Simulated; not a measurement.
# Ti8Te8, PBE: a self-consistent calculation at fixed positions

Program: an electronic-structure code (development build), plane waves with its own PAW datasets. The cell is a slab in vacuum. It was generated, and needn't be a real material.

## Input

Lengths are in Å, energies in eV and positions fractional. Keys for the starting density, mixing and convergence are left out.

```yaml
crystal:
  lattice:
    - [3.926554, 0.0, 0.0]
    - [-1.981786, -3.4094, 0.0]
    - [0.0, 0.0, 38.95250692]
  atoms:
    - { symbol: Ti, position: [0.03578, 0.998948, 0.28277935] }
    - { symbol: Ti, position: [0.046533, 0.024802, 0.44076291] }
    - { symbol: Ti, position: [0.937282, 0.9996, 0.59661189] }
    - { symbol: Ti, position: [0.003959, 0.981332, 0.75280186] }
    - { symbol: Ti, position: [0.993208, 0.962673, 0.21088013] }
    - { symbol: Ti, position: [0.003991, 0.031091, 0.36197087] }
    - { symbol: Ti, position: [0.012974, 0.062824, 0.51517334] }
    - { symbol: Ti, position: [0.036389, 0.015636, 0.6756864] }
    - { symbol: Te, position: [0.663671, 0.334185, 0.32283539] }
    - { symbol: Te, position: [0.66746, 0.343007, 0.48019092] }
    - { symbol: Te, position: [0.635066, 0.318857, 0.63821653] }
    - { symbol: Te, position: [0.722686, 0.4008, 0.78911987] }
    - { symbol: Te, position: [0.331711, 0.722171, 0.25001744] }
    - { symbol: Te, position: [0.317394, 0.622707, 0.39830077] }
    - { symbol: Te, position: [0.284559, 0.6573, 0.56453652] }
    - { symbol: Te, position: [0.313821, 0.644448, 0.70925826] }
kpoints:
  mp_grid: { grid: [5, 5, 1], shift: [0.0, 0.0, 0.0] }
magnetization:
  spin_polarized: false
scf:
  occupations: { method: fermi_dirac }
hamiltonian:
  pseudopotentials: { kind: paw }
  xc: pbe
basis:
  ecutwfc: 420
```

## Result

- Free energy: -75839.9165 eV per cell, -4739.9948 eV per atom (its zero depends on the PAW datasets)
- Energy extrapolated to zero smearing: -75839.5991 eV per cell
- Valence electrons: 224
- k-points at the start of the run: 13
- Spin: not polarised

Electrons near each atom are the smooth valence density's integral over a sphere (radii in Å: Ti 1.40, Te 1.40). The spheres may overlap, only waves up to 11 Å⁻¹ are summed, and the values aren't ionic charges.

| Atom | Electrons |
|---|---|
| Ti 1 | 11.36 |
| Ti 2 | 11.04 |
| Ti 3 | 11.21 |
| Ti 4 | 11.03 |
| Ti 5 | 10.78 |
| Ti 6 | 11.18 |
| Ti 7 | 11.03 |
| Ti 8 | 11.32 |
| Te 9 | 14.41 |
| Te 10 | 14.46 |
| Te 11 | 14.43 |
| Te 12 | 14.28 |
| Te 13 | 14.54 |
| Te 14 | 14.43 |
| Te 15 | 14.41 |
| Te 16 | 14.45 |

Long-wave Fourier components of the smooth valence density, as its integral over the cell times exp(-iG·r), in electrons:

| h k l | d, Å | Re | Im |
|---|---|---|---|
| 0 0 1 | 38.953 | -106 | 1.44 |
| 0 0 2 | 19.476 | -42.5 | 0.67 |
| 0 0 3 | 12.984 | 20.6 | 0.80 |
| 0 0 4 | 9.738 | 27.2 | -1.74 |
| 0 0 5 | 7.790 | 5.49 | -4.35 |
| 0 0 6 | 6.492 | -14.4 | 4.56 |
| 0 0 7 | 5.565 | -13.9 | 3.12 |
| 0 0 8 | 4.869 | 3.87 | 1.25 |
| 0 0 9 | 4.328 | 9.52 | -13.8 |
| 0 0 10 | 3.895 | 10.7 | 11.3 |
| 0 0 11 | 3.541 | -13.3 | -1.84 |
| 1 -1 0 | 3.411 | 20.3 | -4.18 |
| 0 1 0 | 3.409 | 17.9 | -2.76 |
| 1 -1 1 | 3.398 | -5.20 | -8.60 |

This state isn't known to be the ground state.
